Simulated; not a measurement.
# Re2Ag2O8, r2SCAN: a self-consistent calculation at fixed positions

Program: an electronic-structure code (development build), plane waves with its own PAW datasets. The cell is disordered. It was generated, and needn't be a real material.

## Input

Lengths are in Å, energies in eV and positions fractional. Keys for the starting density, mixing and convergence are left out.

```yaml
crystal:
  lattice:
    - [6.31309, -1.407349, 0.550128]
    - [0.393442, 5.280061, 0.182039]
    - [-0.869542, -0.68461, 5.119395]
  atoms:
    - { symbol: Re, position: [0.348724, 0.509798, 0.209925] }
    - { symbol: Re, position: [0.714266, 0.508939, 0.8271] }
    - { symbol: Ag, position: [0.021027, 0.10278, 0.850906] }
    - { symbol: Ag, position: [0.620007, 0.072163, 0.277575] }
    - { symbol: O, position: [0.415704, 0.143163, 0.872382] }
    - { symbol: O, position: [0.111161, 0.654162, 0.862027] }
    - { symbol: O, position: [0.284955, 0.135093, 0.488975] }
    - { symbol: O, position: [0.103511, 0.799761, 0.448674] }
    - { symbol: O, position: [0.993019, 0.429971, 0.408598] }
    - { symbol: O, position: [0.398215, 0.833793, 0.620877] }
    - { symbol: O, position: [0.323212, 0.475006, 0.694511] }
    - { symbol: O, position: [0.801451, 0.694033, 0.366758] }
kpoints:
  mp_grid: { grid: [3, 4, 4], shift: [0.0, 0.0, 0.5] }
magnetization:
  spin_polarized: false
scf:
  occupations: { method: methfessel_paxton, width: 0.0258 }
  lower_state_search: "off"
hamiltonian:
  pseudopotentials: { kind: paw }
  xc: r2scan
basis:
  ecutwfc: 500
```

## Result

- Free energy: -41475.5324 eV per cell, -3456.2944 eV per atom (its zero depends on the PAW datasets)
- Energy extrapolated to zero smearing: -41475.5324 eV per cell
- Valence electrons: 116
- k-points at the start of the run: 24
- Spin: not polarised

Electrons near each atom are the smooth valence density's integral over a sphere (radii in Å: Re 1.40, Ag 1.40, O 0.95). The spheres may overlap, only waves up to 11 Å⁻¹ are summed, and the values aren't ionic charges.

| Atom | Electrons |
|---|---|
| Re 1 | 12.73 |
| Re 2 | 12.73 |
| Ag 3 | 17.73 |
| Ag 4 | 17.74 |
| O 5 | 5.33 |
| O 6 | 5.31 |
| O 7 | 5.28 |
| O 8 | 5.22 |
| O 9 | 5.26 |
| O 10 | 5.25 |
| O 11 | 5.27 |
| O 12 | 5.26 |

Long-wave Fourier components of the smooth valence density, as the integral over the cell of the density times exp(-iG·r), in electrons:

| h k l | d, Å | Re | Im |
|---|---|---|---|
| 1 0 0 | 6.412 | -2.63 | -6.48 |
| 0 1 0 | 5.209 | 0.30 | -7.72 |
| 0 0 1 | 5.195 | -1.65 | 3.80 |
| 1 -1 0 | 4.371 | 0.52 | 0.40 |
| 1 0 -1 | 4.175 | -4.22 | -12.6 |
| 0 1 -1 | 3.915 | -4.02 | -6.11 |
| 1 0 1 | 3.911 | 10.7 | 19.7 |
| 1 1 0 | 3.779 | 1.37 | 5.64 |
| 0 1 1 | 3.480 | -0.03 | -10.6 |
| 1 -1 1 | 3.435 | 20.8 | 18.3 |
| 1 -1 -1 | 3.260 | 0.22 | -12.5 |
| 1 1 -1 | 3.255 | -15.8 | -14.5 |
| 2 0 0 | 3.206 | 2.86 | -4.45 |
| 2 -1 0 | 2.930 | 20.1 | -6.81 |

This state isn't known to be the ground state.
